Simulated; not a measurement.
# SnMnF6, B3LYP: a self-consistent calculation at fixed positions

Program: an electronic-structure code (development build), plane waves with its own PAW datasets. The cell matches entry 1537431 of the Crystallography Open Database, at 1.003 times its volume per atom.

## Input

Lengths are in Å, energies in eV and positions fractional. Keys for the starting density, mixing and convergence are left out.

```yaml
crystal:
  lattice:
    - [2.707515, 4.689546, 0.0]
    - [-2.707515, 4.689546, 0.0]
    - [0.0, -3.126364, 4.716381]
  atoms:
    - { symbol: Sn, position: [0.0, 0.0, 0.0] }
    - { symbol: Mn, position: [0.5, 0.5, 0.5] }
    - { symbol: F, position: [0.421, 0.809, 0.249] }
    - { symbol: F, position: [0.019, 0.421, 0.249] }
    - { symbol: F, position: [0.809, 0.019, 0.249] }
    - { symbol: F, position: [0.579, 0.191, 0.751] }
    - { symbol: F, position: [0.981, 0.579, 0.751] }
    - { symbol: F, position: [0.191, 0.981, 0.751] }
kpoints:
  mp_grid: { grid: [3, 3, 2], shift: [0, 0, 0] }
magnetization:
  spin_polarized: false
scf:
  occupations: { method: gaussian, width: 0.0196 }
hamiltonian:
  pseudopotentials: { kind: paw }
  xc: b3lyp
basis:
  ecutwfc: 420
```

## Result

The hybrid ran on the mesh above. Its free energy and density were then corrected to a 4×4×4 mesh, by adding the change that a BLYP run showed between the two meshes.

- Free energy: -14805.8003 eV per cell, -1850.7250 eV per atom (its zero depends on the PAW datasets)
- Valence electrons: 71
- k-points at the start of the run: 10
- Spin: not polarised

Electrons near each atom are the smooth valence density's integral over a sphere (radii in Å: Sn 1.40, Mn 1.40, F 0.96). The spheres may overlap, only waves up to 11 Å⁻¹ are summed, and the values aren't ionic charges.

| Atom | Electrons |
|---|---|
| Sn 1 | 12.36 |
| Mn 2 | 13.34 |
| F 3 | 6.69 |
| F 4 | 6.69 |
| F 5 | 6.69 |
| F 6 | 6.69 |
| F 7 | 6.69 |
| F 8 | 6.69 |

Long-wave Fourier components of the smooth valence density, as its integral over the cell times exp(-iG·r), in electrons:

| h k l | d, Å | Re | Im |
|---|---|---|---|
| 0 0 1 | 4.716 | -1.60 | 0.00 |
| 1 1 -1 | 4.451 | 4.16 | 0.00 |
| 0 1 0 | 4.451 | 4.16 | 0.00 |
| 1 0 0 | 4.451 | 4.17 | 0.00 |
| 1 1 0 | 3.909 | 16.8 | 0.00 |
| 0 1 -1 | 3.909 | 16.8 | 0.00 |
| 1 0 -1 | 3.909 | 16.8 | 0.00 |
| 0 1 1 | 2.824 | 21.1 | 0.00 |
| 1 0 1 | 2.824 | 21.1 | 0.00 |
| 1 1 -2 | 2.824 | 21.1 | 0.00 |
| 1 2 -1 | 2.708 | 3.22 | 0.00 |
| 2 1 -1 | 2.708 | 3.22 | 0.00 |
| 1 -1 0 | 2.708 | 3.22 | 0.00 |
| 0 1 -2 | 2.423 | -6.97 | 0.00 |

This state isn't known to be the ground state.
